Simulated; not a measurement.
# AlF6Rb2K, LDA: a self-consistent calculation at fixed positions

Program: an electronic-structure code (development build), plane waves with its own PAW datasets. The cell is a slab in vacuum. It was generated, and needn't be a real material.

## Input

Lengths are in Å, energies in eV and positions fractional. Keys for the starting density, mixing and convergence are left out.

```yaml
crystal:
  lattice:
    - [6.643681, 0.0, 0.0]
    - [-0.156159, -6.638634, 0.0]
    - [0.0, 0.0, 19.50775554]
  atoms:
    - { symbol: Al, position: [0.653387, 0.380944, 0.54910816] }
    - { symbol: F, position: [0.637533, 0.37317, 0.45886731] }
    - { symbol: F, position: [0.101324, 0.900446, 0.43572414] }
    - { symbol: F, position: [0.38318, 0.583071, 0.5535859] }
    - { symbol: F, position: [0.418974, 0.129987, 0.5582374] }
    - { symbol: F, position: [0.882562, 0.20112, 0.54071105] }
    - { symbol: F, position: [0.823726, 0.627762, 0.56073916] }
    - { symbol: Rb, position: [0.624636, 0.878009, 0.43739602] }
    - { symbol: Rb, position: [0.100959, 0.36004, 0.44225707] }
    - { symbol: K, position: [0.148075, 0.886609, 0.56427586] }
kpoints:
  mp_grid: { grid: [3, 3, 1], shift: [0.5, 0.5, 0.0] }
magnetization:
  spin_polarized: false
scf:
  occupations: { method: fermi_dirac, width: 0.0271 }
  lower_state_search: "off"
hamiltonian:
  pseudopotentials: { kind: paw }
  xc: lda
efield:
  axis: 3
  dipole_correction: true
basis:
  ecutwfc: 420
```

## Result

- Free energy: -13122.2534 eV per cell, -1312.2253 eV per atom (its zero depends on the PAW datasets)
- Energy extrapolated to zero smearing: -13122.2534 eV per cell
- Valence electrons: 72
- k-points at the start of the run: 5
- Spin: not polarised

Electrons near each atom are the smooth valence density's integral over a sphere (radii in Å: Al 1.40, F 0.96, Rb 1.40, K 1.40). The spheres may overlap, only waves up to 11 Å⁻¹ are summed, and the values aren't ionic charges.

| Atom | Electrons |
|---|---|
| Al 1 | 2.50 |
| F 2 | 6.71 |
| F 3 | 6.61 |
| F 4 | 6.60 |
| F 5 | 6.61 |
| F 6 | 6.66 |
| F 7 | 6.63 |
| Rb 8 | 7.40 |
| Rb 9 | 7.43 |
| K 10 | 7.86 |

Long-wave Fourier components of the smooth valence density, as the integral over the cell of the density times exp(-iG·r), in electrons:

| h k l | d, Å | Re | Im |
|---|---|---|---|
| 0 0 1 | 19.508 | -66.7 | 2.60 |
| 0 0 2 | 9.754 | 52.3 | -4.98 |
| 1 0 0 | 6.642 | 2.53 | -0.18 |
| 0 1 0 | 6.639 | 2.08 | -0.65 |
| 0 0 3 | 6.503 | -31.8 | 6.90 |
| 1 0 1 | 6.287 | -0.81 | -1.36 |
| 1 0 -1 | 6.287 | -3.55 | 0.94 |
| 0 1 1 | 6.285 | -2.39 | 0.16 |
| 0 1 -1 | 6.285 | -0.71 | 2.23 |
| 1 0 2 | 5.490 | -1.25 | 3.24 |
| 1 0 -2 | 5.490 | 3.71 | -0.75 |
| 0 1 2 | 5.488 | 1.66 | -0.90 |
| 0 1 -2 | 5.488 | -1.39 | -4.37 |
| 0 0 4 | 4.877 | 9.82 | -8.07 |

This state isn't known to be the ground state.
